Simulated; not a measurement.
# BaDy2CoO5, PBE: a self-consistent calculation at fixed positions

Program: an electronic-structure code (development build), plane waves with its own PAW datasets. The cell is disordered. It was generated, and needn't be a real material.

## Input

Lengths are in Å, energies in eV and positions fractional. Keys for the starting density, mixing and convergence are left out.

```yaml
crystal:
  lattice:
    - [5.56814, -0.155384, 0.316774]
    - [-0.233982, 5.068221, -0.173583]
    - [0.311821, 0.100722, 5.059944]
  atoms:
    - { symbol: Ba, position: [0.025933, 0.36892, 0.475155] }
    - { symbol: Dy, position: [0.551952, 0.208159, 0.14288] }
    - { symbol: Dy, position: [0.43226, 0.835422, 0.653875] }
    - { symbol: Co, position: [0.893366, 0.914096, 0.832298] }
    - { symbol: O, position: [0.612028, 0.687351, 0.216206] }
    - { symbol: O, position: [0.561751, 0.383952, 0.599038] }
    - { symbol: O, position: [0.30945, 0.571727, 0.055122] }
    - { symbol: O, position: [0.056335, 0.733457, 0.115556] }
    - { symbol: O, position: [0.872445, 0.528389, 0.950168] }
kpoints:
  mp_grid: { grid: [3, 4, 4], shift: [0.5, 0.0, 0.0] }
magnetization:
  spin_polarized: false
scf:
  occupations: { method: fermi_dirac, width: 0.029 }
  lower_state_search: "off"
hamiltonian:
  pseudopotentials: { kind: paw }
  xc: pbe
basis:
  ecutwfc: 420
```

## Result

- Free energy: -35108.7095 eV per cell, -3900.9677 eV per atom (its zero depends on the PAW datasets)
- Energy extrapolated to zero smearing: -35108.6009 eV per cell
- Valence electrons: 97
- k-points at the start of the run: 26
- Spin: not polarised

Electrons near each atom are the smooth valence density's integral over a sphere (radii in Å: Ba 1.40, Dy 1.40, Co 1.39, O 0.95). The spheres may overlap, only waves up to 11 Å⁻¹ are summed, and the values aren't ionic charges.

| Atom | Electrons |
|---|---|
| Ba 1 | 7.47 |
| Dy 2 | 17.93 |
| Dy 3 | 17.91 |
| Co 4 | 16.53 |
| O 5 | 5.46 |
| O 6 | 5.53 |
| O 7 | 5.49 |
| O 8 | 5.46 |
| O 9 | 5.52 |

Long-wave Fourier components of the smooth valence density, as the integral over the cell of the density times exp(-iG·r), in electrons:

| h k l | d, Å | Re | Im |
|---|---|---|---|
| 1 0 0 | 5.525 | -15.1 | 9.65 |
| 0 1 0 | 5.062 | 4.24 | 11.2 |
| 0 0 1 | 5.035 | 12.8 | 7.06 |
| 1 0 1 | 3.958 | 6.72 | 16.8 |
| 1 -1 0 | 3.879 | -7.67 | -3.56 |
| 1 1 0 | 3.602 | 4.56 | 12.1 |
| 0 1 -1 | 3.585 | 17.9 | -12.7 |
| 0 1 1 | 3.555 | -16.5 | 14.9 |
| 1 0 -1 | 3.523 | 8.42 | -0.15 |
| 1 -1 1 | 3.213 | -6.29 | -5.63 |
| 1 1 1 | 3.032 | 12.3 | 27.9 |
| 1 -1 -1 | 2.950 | 15.2 | -16.7 |
| 1 1 -1 | 2.837 | -6.17 | 19.9 |
| 2 0 0 | 2.763 | 26.6 | 9.55 |

This state isn't known to be the ground state. Spin polarisation was switched off, and a magnetic state may lie much lower.
